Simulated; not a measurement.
# Pa, PBEsol: a self-consistent calculation at fixed positions

Program: an electronic-structure code (development build), plane waves with its own PAW datasets. The cell is a known structure type with other elements put in, at an estimated volume. It was generated, and needn't be a real material.

## Input

Lengths are in Å, energies in eV and positions fractional. Keys for the starting density, mixing and convergence are left out.

```yaml
crystal:
  lattice:
    - [0.0, 2.374244, 2.374244]
    - [2.374244, 0.0, 2.374244]
    - [2.374244, 2.374244, 0.0]
  atoms:
    - { symbol: Pa, position: [0.0, 0.0, 0.0] }
kpoints:
  mp_grid: { grid: [7, 7, 7], shift: [0.0, 0.0, 0.0] }
magnetization:
  spin_polarized: false
scf:
  occupations: { method: gaussian, width: 0.0206 }
  lower_state_search: "off"
hamiltonian:
  pseudopotentials: { kind: paw }
  xc: pbesol
basis:
  ecutwfc: 420
```

## Result

- Free energy: -13466.7140 eV per cell, -13466.7140 eV per atom (its zero depends on the PAW datasets)
- Energy extrapolated to zero smearing: -13466.7131 eV per cell
- Valence electrons: 13
- k-points at the start of the run: 20
- Spin: not polarised

Electrons near each atom are the smooth valence density's integral over a sphere (radii in Å: Pa 1.40). The spheres may overlap, only waves up to 11 Å⁻¹ are summed, and the values aren't ionic charges.

| Atom | Electrons |
|---|---|
| Pa 1 | 9.89 |

Long-wave Fourier components of the smooth valence density, as its integral over the cell times exp(-iG·r), in electrons:

| h k l | d, Å | Re | Im |
|---|---|---|---|
| 1 1 1 | 2.741 | 3.88 | 0.00 |
| 0 0 1 | 2.741 | 3.88 | 0.00 |
| 0 1 0 | 2.741 | 3.88 | 0.00 |
| 1 0 0 | 2.741 | 3.88 | 0.00 |
| 0 1 1 | 2.374 | 2.75 | 0.00 |
| 1 0 1 | 2.374 | 2.75 | 0.00 |
| 1 1 0 | 2.374 | 2.75 | 0.00 |
| 1 1 2 | 1.679 | 0.75 | 0.00 |
| 1 -1 0 | 1.679 | 0.75 | 0.00 |
| 0 1 -1 | 1.679 | 0.75 | 0.00 |
| 1 0 -1 | 1.679 | 0.75 | 0.00 |
| 1 2 1 | 1.679 | 0.75 | 0.00 |
| 2 1 1 | 1.679 | 0.75 | 0.00 |
| 1 2 2 | 1.432 | 0.08 | 0.00 |

This state isn't known to be the ground state.
